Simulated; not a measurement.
# Bi2Fe2Br2S4, LDA: a self-consistent calculation at fixed positions

Program: an electronic-structure code (development build), plane waves with its own PAW datasets. The cell is a known structure type with other elements put in, at an estimated volume. It was generated, and needn't be a real material.

## Input

Lengths are in Å, energies in eV and positions fractional. Keys for the starting density, mixing and convergence are left out.

```yaml
crystal:
  lattice:
    - [0.0, 3.89499653, 0.0]
    - [6.29927371, -1.94749826, 0.0]
    - [0.17375054, 0.0, -9.30287766]
  atoms:
    - { symbol: Bi, position: [0.28313, 0.56626, 0.30409] }
    - { symbol: Bi, position: [0.71687, 0.43374, 0.69591] }
    - { symbol: Fe, position: [0.0, 0.0, 0.5] }
    - { symbol: Fe, position: [0.0, 0.0, 0.0] }
    - { symbol: Br, position: [0.63792, 0.27584, 0.0724] }
    - { symbol: Br, position: [0.36208, 0.72416, 0.9276] }
    - { symbol: S, position: [0.9196, 0.8392, 0.2559] }
    - { symbol: S, position: [0.0804, 0.1608, 0.7441] }
    - { symbol: S, position: [0.3567, 0.7134, 0.5534] }
    - { symbol: S, position: [0.6433, 0.2866, 0.4466] }
kpoints:
  mp_grid: { grid: [5, 3, 2], shift: [0.0, 0.5, 0.5] }
magnetization:
  spin_polarized: false
scf:
  occupations: { method: fermi_dirac }
  lower_state_search: "off"
hamiltonian:
  pseudopotentials: { kind: paw }
  xc: lda
basis:
  ecutwfc: 420
```

## Result

- Free energy: -41877.5209 eV per cell, -4187.7521 eV per atom (its zero depends on the PAW datasets)
- Energy extrapolated to zero smearing: -41877.2860 eV per cell
- Valence electrons: 100
- k-points at the start of the run: 15
- Spin: not polarised

Electrons near each atom are the smooth valence density's integral over a sphere (radii in Å: Bi 1.40, Fe 1.40, Br 1.40, S 1.32). The spheres may overlap, only waves up to 11 Å⁻¹ are summed, and the values aren't ionic charges.

| Atom | Electrons |
|---|---|
| Bi 1 | 12.78 |
| Bi 2 | 12.78 |
| Fe 3 | 15.19 |
| Fe 4 | 15.15 |
| Br 5 | 5.99 |
| Br 6 | 5.99 |
| S 7 | 5.26 |
| S 8 | 5.26 |
| S 9 | 5.26 |
| S 10 | 5.26 |

Long-wave Fourier components of the smooth valence density, as its integral over the cell times exp(-iG·r), in electrons:

| h k l | d, Å | Re | Im |
|---|---|---|---|
| 0 0 1 | 9.303 | -8.51 | 0.00 |
| 0 1 0 | 6.298 | 7.51 | 0.00 |
| 0 1 1 | 5.261 | 16.5 | 0.00 |
| 0 1 -1 | 5.171 | -1.78 | 0.00 |
| 0 0 2 | 4.651 | 14.3 | 0.00 |
| 0 1 2 | 3.776 | 26.0 | 0.00 |
| 1 0 0 | 3.721 | 18.0 | 0.00 |
| 1 -1 0 | 3.721 | 18.0 | 0.00 |
| 0 1 -2 | 3.709 | 40.1 | 0.00 |
| 1 0 1 | 3.462 | -8.80 | 0.00 |
| 1 -1 -1 | 3.462 | -8.80 | 0.00 |
| 1 -1 1 | 3.449 | 9.99 | 0.00 |
| 1 0 -1 | 3.449 | 9.99 | 0.00 |
| 0 2 0 | 3.149 | 21.1 | 0.00 |

This state isn't known to be the ground state.
